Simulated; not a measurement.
# Hg8O16, a composed functional: a self-consistent calculation at fixed positions

Program: an electronic-structure code (development build), plane waves with its own PAW datasets. The cell is strained, with displaced atoms. It was generated, and needn't be a real material.

## Input

Lengths are in Å, energies in eV and positions fractional. Keys for the starting density, mixing and convergence are left out.

```yaml
crystal:
  lattice:
    - [6.758125, 2.709702, 0.0353]
    - [4.506884, -5.423008, 0.01087]
    - [2.214811, -0.012064, -6.675786]
  atoms:
    - { symbol: Hg, position: [0.003102, 0.99412, 0.005772] }
    - { symbol: Hg, position: [0.002927, 0.998008, 0.508182] }
    - { symbol: Hg, position: [0.985447, 0.526194, 0.999485] }
    - { symbol: Hg, position: [0.996331, 0.498438, 0.51238] }
    - { symbol: Hg, position: [0.489022, 0.252064, 0.999911] }
    - { symbol: Hg, position: [0.51948, 0.245403, 0.488298] }
    - { symbol: Hg, position: [0.518806, 0.738741, 0.994127] }
    - { symbol: Hg, position: [0.509274, 0.748608, 0.473912] }
    - { symbol: O, position: [0.24562, 0.108416, 0.365137] }
    - { symbol: O, position: [0.252001, 0.109452, 0.85085] }
    - { symbol: O, position: [0.242254, 0.625159, 0.353567] }
    - { symbol: O, position: [0.238639, 0.613217, 0.857665] }
    - { symbol: O, position: [0.724283, 0.373009, 0.368587] }
    - { symbol: O, position: [0.734443, 0.376024, 0.864275] }
    - { symbol: O, position: [0.728204, 0.87036, 0.372185] }
    - { symbol: O, position: [0.730481, 0.856353, 0.857056] }
    - { symbol: O, position: [0.267998, 0.125425, 0.141939] }
    - { symbol: O, position: [0.259774, 0.12426, 0.645458] }
    - { symbol: O, position: [0.256639, 0.64588, 0.134299] }
    - { symbol: O, position: [0.278255, 0.626486, 0.639547] }
    - { symbol: O, position: [0.758674, 0.383853, 0.146021] }
    - { symbol: O, position: [0.760827, 0.391623, 0.64061] }
    - { symbol: O, position: [0.777149, 0.887322, 0.132182] }
    - { symbol: O, position: [0.774568, 0.882962, 0.63037] }
kpoints:
  mp_grid: { grid: [3, 3, 3], shift: [0.5, 0.5, 0.0] }
magnetization:
  spin_polarized: false
scf:
  occupations: { method: methfessel_paxton, width: 0.0544 }
  lower_state_search: "off"
hamiltonian:
  pseudopotentials: { kind: paw }
  xc: { exchange: { pbe: 0.14, rpbe: 0.86 }, correlation: lda }
basis:
  ecutwfc: 420
```

## Result

- Free energy: -120544.0468 eV per cell, -5022.6686 eV per atom (its zero depends on the PAW datasets)
- Energy extrapolated to zero smearing: -120544.0468 eV per cell
- Valence electrons: 256
- k-points at the start of the run: 14
- Spin: not polarised

Electrons near each atom are the smooth valence density's integral over a sphere (radii in Å: Hg 1.40, O 0.95). The spheres may overlap, only waves up to 11 Å⁻¹ are summed, and the values aren't ionic charges.

| Atom | Electrons |
|---|---|
| Hg 1 | 18.74 |
| Hg 2 | 18.72 |
| Hg 3 | 18.63 |
| Hg 4 | 18.64 |
| Hg 5 | 18.65 |
| Hg 6 | 18.77 |
| Hg 7 | 18.80 |
| Hg 8 | 18.77 |
| O 9 | 5.64 |
| O 10 | 5.74 |
| O 11 | 5.62 |
| O 12 | 5.69 |
| O 13 | 5.74 |
| O 14 | 5.62 |
| O 15 | 5.62 |
| O 16 | 5.72 |
| O 17 | 5.65 |
| O 18 | 5.72 |
| O 19 | 5.64 |
| O 20 | 5.69 |
| O 21 | 5.64 |
| O 22 | 5.67 |
| O 23 | 5.63 |
| O 24 | 5.67 |

Long-wave Fourier components of the smooth valence density, as its integral over the cell times exp(-iG·r), in electrons:

| h k l | d, Å | Re | Im |
|---|---|---|---|
| 1 0 0 | 6.724 | -1.63 | 5.15 |
| 0 0 1 | 6.686 | -0.39 | -1.13 |
| 0 1 0 | 6.659 | -0.53 | 5.31 |
| 1 1 0 | 5.521 | 0.09 | -0.19 |
| 1 0 1 | 5.444 | 0.57 | 3.11 |
| 1 1 1 | 5.073 | -2.57 | 0.03 |
| 0 1 1 | 5.041 | -1.04 | 1.90 |
| 0 1 -1 | 4.450 | -2.79 | 5.24 |
| 1 0 -1 | 4.255 | 0.08 | -5.91 |
| 1 -1 0 | 4.206 | 3.46 | -8.05 |
| 1 1 -1 | 3.740 | -2.13 | 4.56 |
| 1 -1 1 | 3.683 | 4.72 | -3.68 |
| 2 1 1 | 3.480 | 8.73 | 0.73 |
| 1 -1 -1 | 3.449 | 3.96 | -4.88 |

This state isn't known to be the ground state.
